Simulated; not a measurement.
# CuPtMg2O6Ni2, r2SCAN: a self-consistent calculation at fixed positions

Program: an electronic-structure code (development build), plane waves with its own PAW datasets. The cell is a stack of two films. It was generated, and needn't be a real material.

## Input

Lengths are in Å, energies in eV and positions fractional. Keys for the starting density, mixing and convergence are left out.

```yaml
crystal:
  lattice:
    - [5.239937, -0.035282, -0.142362]
    - [-0.053043, 4.01277, 0.003728]
    - [-0.20944, 0.00575, 7.45729]
  atoms:
    - { symbol: Cu, position: [0.326206, 0.158313, 0.183754] }
    - { symbol: Pt, position: [0.784446, 0.630055, 0.154027] }
    - { symbol: Mg, position: [0.588235, 0.14225, 0.86949] }
    - { symbol: Mg, position: [0.584881, 0.630961, 0.460527] }
    - { symbol: O, position: [0.338815, 0.64847, 0.764308] }
    - { symbol: O, position: [0.327152, 0.125167, 0.568092] }
    - { symbol: O, position: [0.083569, 0.658087, 0.487457] }
    - { symbol: O, position: [0.834916, 0.152759, 0.580688] }
    - { symbol: O, position: [0.867967, 0.654889, 0.77329] }
    - { symbol: O, position: [0.083232, 0.159168, 0.857327] }
    - { symbol: Ni, position: [0.067577, 0.391813, 0.656211] }
    - { symbol: Ni, position: [0.084323, 0.891007, 0.664975] }
kpoints:
  mp_grid: { grid: [4, 5, 3], shift: [0.5, 0.0, 0.0] }
magnetization:
  spin_polarized: false
scf:
  occupations: { method: fermi_dirac }
  lower_state_search: "off"
hamiltonian:
  pseudopotentials: { kind: paw }
  xc: r2scan
basis:
  ecutwfc: 500
```

## Result

- Free energy: -38109.4227 eV per cell, -3175.7852 eV per atom (its zero depends on the PAW datasets)
- Energy extrapolated to zero smearing: -38109.3280 eV per cell
- Valence electrons: 129
- k-points at the start of the run: 30
- Spin: not polarised

Electrons near each atom are the smooth valence density's integral over a sphere (radii in Å: Cu 1.40, Pt 1.40, Mg 1.40, O 0.95, Ni 1.38). The spheres may overlap, only waves up to 11 Å⁻¹ are summed, and the values aren't ionic charges.

| Atom | Electrons |
|---|---|
| Cu 1 | 17.87 |
| Pt 2 | 16.68 |
| Mg 3 | 8.61 |
| Mg 4 | 8.70 |
| O 5 | 5.69 |
| O 6 | 5.70 |
| O 7 | 5.93 |
| O 8 | 5.89 |
| O 9 | 5.79 |
| O 10 | 5.71 |
| Ni 11 | 21.65 |
| Ni 12 | 21.84 |

Long-wave Fourier components of the smooth valence density, as its integral over the cell times exp(-iG·r), in electrons:

| h k l | d, Å | Re | Im |
|---|---|---|---|
| 0 0 1 | 7.449 | -15.1 | 23.7 |
| 1 0 0 | 5.233 | 19.7 | -12.6 |
| 1 0 -1 | 4.398 | -25.6 | -18.9 |
| 1 0 1 | 4.175 | -5.39 | 37.6 |
| 0 1 0 | 4.012 | -0.34 | -3.53 |
| 0 0 2 | 3.724 | -21.6 | -38.7 |
| 0 1 1 | 3.534 | 5.14 | -4.33 |
| 0 1 -1 | 3.531 | 5.42 | -11.8 |
| 1 -1 0 | 3.215 | 11.5 | -23.8 |
| 1 1 0 | 3.154 | -23.3 | -8.52 |
| 1 0 -2 | 3.117 | 4.25 | 34.5 |
| 1 -1 -1 | 2.990 | 20.9 | 6.10 |
| 1 0 2 | 2.958 | -22.3 | -11.3 |
| 1 1 -1 | 2.939 | -4.07 | -18.6 |

This state isn't known to be the ground state.
